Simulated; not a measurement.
# O9S3KRh, r2SCAN: a self-consistent calculation at fixed positions

Program: an electronic-structure code (development build), plane waves with its own PAW datasets. The cell is a known structure type with other elements put in, at an estimated volume. It was generated, and needn't be a real material.

## Input

Lengths are in Å, energies in eV and positions fractional. Keys for the starting density, mixing and convergence are left out.

```yaml
crystal:
  lattice:
    - [5.122121, 2.957257, 2.35952]
    - [-5.122121, 2.957257, 2.35952]
    - [0.0, -5.914514, 2.35952]
  atoms:
    - { symbol: O, position: [0.6401, 0.9022, 0.9425] }
    - { symbol: O, position: [0.9425, 0.6401, 0.9022] }
    - { symbol: O, position: [0.9022, 0.9425, 0.6401] }
    - { symbol: S, position: [0.4795, 0.0311, 0.8974] }
    - { symbol: S, position: [0.8974, 0.4795, 0.0311] }
    - { symbol: S, position: [0.0311, 0.8974, 0.4795] }
    - { symbol: O, position: [0.2751, 0.8695, 0.6217] }
    - { symbol: O, position: [0.6217, 0.2751, 0.8695] }
    - { symbol: O, position: [0.8695, 0.6217, 0.2751] }
    - { symbol: K, position: [0.4933, 0.4933, 0.4933] }
    - { symbol: O, position: [0.3653, 0.0995, 0.0686] }
    - { symbol: O, position: [0.0686, 0.3653, 0.0995] }
    - { symbol: O, position: [0.0995, 0.0686, 0.3653] }
    - { symbol: Rh, position: [0.0, 0.0, 0.0] }
kpoints:
  mp_grid: { grid: [3, 3, 3], shift: [0.0, 0.0, 0.0] }
magnetization:
  spin_polarized: false
scf:
  occupations: { method: fermi_dirac }
  lower_state_search: "off"
hamiltonian:
  pseudopotentials: { kind: paw }
  xc: r2scan
basis:
  ecutwfc: 500
```

## Result

- Free energy: -15777.2046 eV per cell, -1126.9432 eV per atom (its zero depends on the PAW datasets)
- Energy extrapolated to zero smearing: -15777.1321 eV per cell
- Valence electrons: 98
- k-points at the start of the run: 6
- Spin: not polarised

Electrons near each atom are the smooth valence density's integral over a sphere (radii in Å: O 0.95, S 1.32, K 1.40, Rh 1.40). The spheres may overlap, only waves up to 11 Å⁻¹ are summed, and the values aren't ionic charges.

| Atom | Electrons |
|---|---|
| O 1 | 5.91 |
| O 2 | 5.91 |
| O 3 | 5.91 |
| S 4 | 8.65 |
| S 5 | 8.65 |
| S 6 | 8.65 |
| O 7 | 5.97 |
| O 8 | 5.97 |
| O 9 | 5.97 |
| K 10 | 7.82 |
| O 11 | 5.90 |
| O 12 | 5.90 |
| O 13 | 5.90 |
| Rh 14 | 16.58 |

Long-wave Fourier components of the smooth valence density, as its integral over the cell times exp(-iG·r), in electrons:

| h k l | d, Å | Re | Im |
|---|---|---|---|
| 0 0 1 | 5.533 | 21.8 | 3.01 |
| 0 1 0 | 5.533 | 21.8 | 3.01 |
| 1 0 0 | 5.533 | 21.8 | 3.01 |
| 1 -1 0 | 5.122 | 15.4 | -18.8 |
| 0 1 -1 | 5.122 | 15.4 | -18.8 |
| 1 0 -1 | 5.122 | 15.4 | 18.8 |
| 1 1 -1 | 3.759 | -9.18 | -6.75 |
| 1 -1 1 | 3.759 | -9.18 | -6.75 |
| 1 -1 -1 | 3.759 | -9.18 | 6.75 |
| 0 1 1 | 3.287 | 4.09 | -0.75 |
| 1 0 1 | 3.287 | 4.09 | -0.75 |
| 1 1 0 | 3.287 | 4.09 | -0.75 |
| 0 1 -2 | 3.030 | 11.3 | 0.46 |
| 0 2 -1 | 3.030 | 14.3 | -0.95 |

This state isn't known to be the ground state.
